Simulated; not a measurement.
# Hg4Br4Cu4S4, a composed functional: a self-consistent calculation at fixed positions

Program: an electronic-structure code (development build), plane waves with its own PAW datasets. The cell is a known structure type with other elements put in, then strained and with its atoms displaced. It was generated, and needn't be a real material.

## Input

Lengths are in Å, energies in eV and positions fractional. Keys for the starting density, mixing and convergence are left out.

```yaml
crystal:
  lattice:
    - [9.489061, -0.134325, -0.064129]
    - [-0.064893, 4.460475, -0.089761]
    - [-0.062653, -0.181524, 9.640343]
  atoms:
    - { symbol: Hg, position: [0.256597, 0.498669, 0.782201] }
    - { symbol: Hg, position: [0.734877, 0.500021, 0.220469] }
    - { symbol: Br, position: [0.246614, 0.023602, 0.9977] }
    - { symbol: Br, position: [0.744629, 0.010106, 0.007666] }
    - { symbol: Br, position: [0.247376, 0.999738, 0.482555] }
    - { symbol: Br, position: [0.750548, 0.023247, 0.523738] }
    - { symbol: Cu, position: [0.08108, 0.999293, 0.207453] }
    - { symbol: Cu, position: [0.428831, 0.973705, 0.204764] }
    - { symbol: Cu, position: [0.568223, 0.989195, 0.801647] }
    - { symbol: Cu, position: [0.92719, 0.980275, 0.798457] }
    - { symbol: S, position: [0.012177, 0.478378, 0.753241] }
    - { symbol: S, position: [0.505293, 0.512847, 0.736911] }
    - { symbol: S, position: [0.498475, 0.527438, 0.259613] }
    - { symbol: S, position: [0.99354, 0.491738, 0.2562] }
    - { symbol: Hg, position: [0.005721, 0.486872, 0.511642] }
    - { symbol: Hg, position: [0.495844, 0.504744, 0.502962] }
kpoints:
  mp_grid: { grid: [2, 4, 2], shift: [0.0, 0.5, 0.0] }
magnetization:
  spin_polarized: false
scf:
  occupations: { method: fermi_dirac }
  lower_state_search: "off"
hamiltonian:
  pseudopotentials: { kind: paw }
  xc: { exchange: { rpw86: 0.4, rpbe: 0.6 }, correlation: lda }
basis:
  ecutwfc: 420
```

## Result

- Free energy: -97556.5720 eV per cell, -6097.2858 eV per atom (its zero depends on the PAW datasets)
- Energy extrapolated to zero smearing: -97556.5709 eV per cell
- Valence electrons: 208
- k-points at the start of the run: 8
- Spin: not polarised

Electrons near each atom are the smooth valence density's integral over a sphere (radii in Å: Hg 1.40, Br 1.40, Cu 1.40, S 1.32). The spheres may overlap, only waves up to 11 Å⁻¹ are summed, and the values aren't ionic charges.

| Atom | Electrons |
|---|---|
| Hg 1 | 18.66 |
| Hg 2 | 18.65 |
| Br 3 | 6.12 |
| Br 4 | 6.12 |
| Br 5 | 6.10 |
| Br 6 | 6.10 |
| Cu 7 | 18.25 |
| Cu 8 | 18.33 |
| Cu 9 | 18.32 |
| Cu 10 | 18.22 |
| S 11 | 5.52 |
| S 12 | 5.57 |
| S 13 | 5.60 |
| S 14 | 5.37 |
| Hg 15 | 18.62 |
| Hg 16 | 18.73 |

Long-wave Fourier components of the smooth valence density, as its integral over the cell times exp(-iG·r), in electrons:

| h k l | d, Å | Re | Im |
|---|---|---|---|
| 0 0 1 | 9.634 | -9.96 | 1.27 |
| 1 0 0 | 9.485 | -3.26 | -2.45 |
| 1 0 -1 | 6.807 | -4.76 | -1.16 |
| 1 0 1 | 6.712 | 3.22 | 3.24 |
| 0 0 2 | 4.817 | -51.4 | -0.72 |
| 2 0 0 | 4.743 | 38.3 | -3.83 |
| 0 1 0 | 4.457 | 5.35 | 3.66 |
| 1 0 -2 | 4.320 | 3.39 | 1.00 |
| 2 0 -1 | 4.279 | -21.2 | -3.26 |
| 1 0 2 | 4.271 | 0.04 | -0.32 |
| 2 0 1 | 4.231 | -30.4 | 2.18 |
| 0 1 -1 | 4.107 | 43.2 | 3.77 |
| 1 -1 0 | 4.080 | 1.65 | 5.04 |
| 1 1 0 | 3.989 | 1.49 | -4.87 |

This state isn't known to be the ground state.
